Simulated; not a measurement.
# RuTi, PBEsol with spin-orbit coupling: a self-consistent calculation at fixed positions

Program: an electronic-structure code (development build), plane waves with its own PAW datasets. The cell matches entry 1527977 of the Crystallography Open Database, at 1.024 times its volume per atom.

## Input

Lengths are in Å, energies in eV and positions fractional. Keys for the starting density, mixing and convergence are left out.

```yaml
crystal:
  lattice:
    - [3.09137, 0.0, 0.0]
    - [0.0, 3.09137, 0.0]
    - [0.0, 0.0, 3.09137]
  atoms:
    - { symbol: Ru, position: [0.0, 0.0, 0.0] }
    - { symbol: Ti, position: [0.5, 0.5, 0.5] }
kpoints:
  mp_grid: { grid: [6, 6, 6], shift: [0.0, 0.0, 0.0] }
magnetization:
  noncollinear: true
  spin_orbit: true
scf:
  occupations: { method: cold, width: 0.0201 }
hamiltonian:
  pseudopotentials: { kind: paw_fr }
  xc: pbesol
basis:
  ecutwfc: 420
```

## Result

- Free energy: -8293.4453 eV per cell, -4146.7227 eV per atom (its zero depends on the PAW datasets)
- Energy extrapolated to zero smearing: -8293.4452 eV per cell
- Valence electrons: 28
- k-points at the start of the run: 20
- Spin: spinor wavefunctions, with every site's spin moment under 0.01 μB

Electrons near each atom are the smooth valence density's integral over a sphere (radii in Å: Ru 1.40, Ti 1.40). The spheres may overlap, only waves up to 11 Å⁻¹ are summed, and the values aren't ionic charges.

| Atom | Electrons |
|---|---|
| Ru 1 | 15.27 |
| Ti 2 | 11.17 |

Long-wave Fourier components of the smooth valence density, as its integral over the cell times exp(-iG·r), in electrons:

| h k l | d, Å | Re | Im |
|---|---|---|---|
| 0 0 1 | 3.091 | 2.46 | 0.00 |
| 0 1 0 | 3.091 | 2.46 | 0.00 |
| 1 0 0 | 3.091 | 2.46 | 0.00 |
| 0 1 1 | 2.186 | 11.9 | 0.00 |
| 0 1 -1 | 2.186 | 11.9 | 0.00 |
| 1 0 1 | 2.186 | 11.9 | 0.00 |
| 1 0 -1 | 2.186 | 11.9 | 0.00 |
| 1 1 0 | 2.186 | 11.9 | 0.00 |
| 1 -1 0 | 2.186 | 11.9 | 0.00 |
| 1 1 1 | 1.785 | 0.55 | 0.00 |
| 1 1 -1 | 1.785 | 0.55 | 0.00 |
| 1 -1 1 | 1.785 | 0.55 | 0.00 |
| 1 -1 -1 | 1.785 | 0.55 | 0.00 |
| 0 0 2 | 1.546 | 6.46 | 0.00 |

This state isn't known to be the ground state.
